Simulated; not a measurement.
# Al2Ir4O8, a composed functional: a self-consistent calculation at fixed positions

Program: an electronic-structure code (development build), plane waves with its own PAW datasets. The cell is a known structure type with other elements put in, then strained and with its atoms displaced. It was generated, and needn't be a real material.

## Input

Lengths are in Å, energies in eV and positions fractional. Keys for the starting density, mixing and convergence are left out.

```yaml
crystal:
  lattice:
    - [0.024368, 4.262079, 4.082247]
    - [4.071086, 0.067229, 4.039386]
    - [4.191041, 4.339173, -0.052726]
  atoms:
    - { symbol: Al, position: [0.00481, 0.00027, 0.999112] }
    - { symbol: Al, position: [0.245717, 0.248226, 0.256276] }
    - { symbol: Ir, position: [0.626235, 0.622013, 0.626849] }
    - { symbol: Ir, position: [0.130755, 0.625719, 0.621417] }
    - { symbol: Ir, position: [0.627187, 0.619237, 0.12696] }
    - { symbol: Ir, position: [0.613785, 0.12964, 0.625343] }
    - { symbol: O, position: [0.376523, 0.375307, 0.375421] }
    - { symbol: O, position: [0.37275, 0.871946, 0.875705] }
    - { symbol: O, position: [0.384256, 0.373958, 0.871934] }
    - { symbol: O, position: [0.879104, 0.379673, 0.870908] }
    - { symbol: O, position: [0.873225, 0.375534, 0.373216] }
    - { symbol: O, position: [0.866872, 0.876398, 0.87817] }
    - { symbol: O, position: [0.380215, 0.873673, 0.369886] }
    - { symbol: O, position: [0.881992, 0.869891, 0.375355] }
kpoints:
  mp_grid: { grid: [4, 4, 4], shift: [0.0, 0.5, 0.0] }
magnetization:
  spin_polarized: false
scf:
  occupations: { method: fermi_dirac }
  lower_state_search: "off"
hamiltonian:
  pseudopotentials: { kind: paw }
  xc:
    exchange: { pbe: { weight: 1.0, kappa: 1.116, mu: 0.1391 } }
    correlation: lda
basis:
  ecutwfc: 420
```

## Result

- Free energy: -53229.4164 eV per cell, -3802.1012 eV per atom (its zero depends on the PAW datasets)
- Energy extrapolated to zero smearing: -53229.3371 eV per cell
- Valence electrons: 122
- k-points at the start of the run: 32
- Spin: not polarised

Electrons near each atom are the smooth valence density's integral over a sphere (radii in Å: Al 1.40, Ir 1.40, O 0.95). The spheres may overlap, only waves up to 11 Å⁻¹ are summed, and the values aren't ionic charges.

| Atom | Electrons |
|---|---|
| Al 1 | 3.88 |
| Al 2 | 3.86 |
| Ir 3 | 16.45 |
| Ir 4 | 16.43 |
| Ir 5 | 16.47 |
| Ir 6 | 16.44 |
| O 7 | 5.86 |
| O 8 | 5.86 |
| O 9 | 5.83 |
| O 10 | 5.86 |
| O 11 | 5.85 |
| O 12 | 5.81 |
| O 13 | 5.86 |
| O 14 | 5.81 |

Long-wave Fourier components of the smooth valence density, as its integral over the cell times exp(-iG·r), in electrons:

| h k l | d, Å | Re | Im |
|---|---|---|---|
| 0 0 1 | 4.894 | -18.0 | 17.6 |
| 1 1 1 | 4.809 | -17.6 | -18.2 |
| 1 0 0 | 4.778 | -18.7 | 17.1 |
| 0 1 0 | 4.709 | -18.6 | 17.1 |
| 1 0 1 | 4.265 | 0.77 | 0.00 |
| 0 1 1 | 4.116 | 0.94 | 0.02 |
| 1 1 0 | 4.086 | 0.39 | -0.08 |
| 1 1 2 | 3.014 | 0.92 | 1.13 |
| 0 1 -1 | 2.953 | 0.86 | 0.20 |
| 2 1 1 | 2.948 | 0.77 | 0.09 |
| 1 0 -1 | 2.934 | 0.84 | 1.57 |
| 1 -1 0 | 2.912 | 0.77 | -1.67 |
| 1 2 1 | 2.867 | 0.75 | 0.41 |
| 1 0 2 | 2.585 | 12.3 | 12.1 |

This state isn't known to be the ground state.
